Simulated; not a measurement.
# Zr2Se2Ge2N2Ti2I2, PBE: a self-consistent calculation at fixed positions

Program: an electronic-structure code (development build), plane waves with its own PAW datasets. The cell is a stack of two films. It was generated, and needn't be a real material.

## Input

Lengths are in Å, energies in eV and positions fractional. Keys for the starting density, mixing and convergence are left out.

```yaml
crystal:
  lattice:
    - [3.691878, -0.0041, -0.003944]
    - [-0.009782, 8.677929, 0.025654]
    - [-0.009213, 0.025119, 8.498159]
  atoms:
    - { symbol: Zr, position: [0.560069, 0.869588, 0.306609] }
    - { symbol: Zr, position: [0.098655, 0.350556, 0.089597] }
    - { symbol: Se, position: [0.579566, 0.236059, 0.340894] }
    - { symbol: Se, position: [0.044683, 0.000857, 0.116586] }
    - { symbol: Ge, position: [0.070634, 0.614423, 0.336909] }
    - { symbol: Ge, position: [0.592436, 0.636708, 0.103577] }
    - { symbol: "N", position: [0.960263, 0.192534, 0.598672] }
    - { symbol: "N", position: [0.461333, 0.245553, 0.846727] }
    - { symbol: Ti, position: [0.474538, 0.328274, 0.595637] }
    - { symbol: Ti, position: [0.917733, 0.157032, 0.838497] }
    - { symbol: I, position: [0.995976, 0.540994, 0.589425] }
    - { symbol: I, position: [0.508234, 0.928405, 0.849214] }
kpoints:
  mp_grid: { grid: [5, 2, 2], shift: [0.0, 0.0, 0.5] }
magnetization:
  spin_polarized: false
scf:
  occupations: { method: fermi_dirac }
  lower_state_search: "off"
hamiltonian:
  pseudopotentials: { kind: paw }
  xc: pbe
basis:
  ecutwfc: 420
```

## Result

- Free energy: -48690.3777 eV per cell, -4057.5315 eV per atom (its zero depends on the PAW datasets)
- Energy extrapolated to zero smearing: -48690.2708 eV per cell
- Valence electrons: 152
- k-points at the start of the run: 10
- Spin: not polarised

Electrons near each atom are the smooth valence density's integral over a sphere (radii in Å: Zr 1.40, Se 1.40, Ge 1.40, N 1.02, Ti 1.40, I 1.40). The spheres may overlap, only waves up to 11 Å⁻¹ are summed, and the values aren't ionic charges.

| Atom | Electrons |
|---|---|
| Zr 1 | 9.97 |
| Zr 2 | 9.83 |
| Se 3 | 15.07 |
| Se 4 | 15.14 |
| Ge 5 | 13.29 |
| Ge 6 | 12.82 |
| N 7 | 4.66 |
| N 8 | 4.83 |
| Ti 9 | 11.19 |
| Ti 10 | 11.63 |
| I 11 | 15.40 |
| I 12 | 15.24 |

Long-wave Fourier components of the smooth valence density, as its integral over the cell times exp(-iG·r), in electrons:

| h k l | d, Å | Re | Im |
|---|---|---|---|
| 0 1 0 | 8.678 | 0.62 | -14.8 |
| 0 0 1 | 8.498 | 3.57 | -14.5 |
| 0 1 1 | 6.090 | 41.5 | 12.0 |
| 0 1 -1 | 6.054 | 11.9 | 0.75 |
| 0 2 0 | 4.339 | 0.12 | -9.26 |
| 0 0 2 | 4.249 | -8.74 | -3.76 |
| 0 2 1 | 3.874 | 3.06 | 8.83 |
| 0 2 -1 | 3.855 | 17.2 | -0.41 |
| 0 1 2 | 3.825 | -13.5 | 20.3 |
| 0 1 -2 | 3.807 | -15.9 | -25.4 |
| 1 0 0 | 3.692 | -0.07 | 5.98 |
| 1 -1 0 | 3.400 | -11.6 | 3.87 |
| 1 1 0 | 3.394 | -9.30 | 4.46 |
| 1 0 -1 | 3.389 | -1.35 | 0.56 |

This state isn't known to be the ground state.
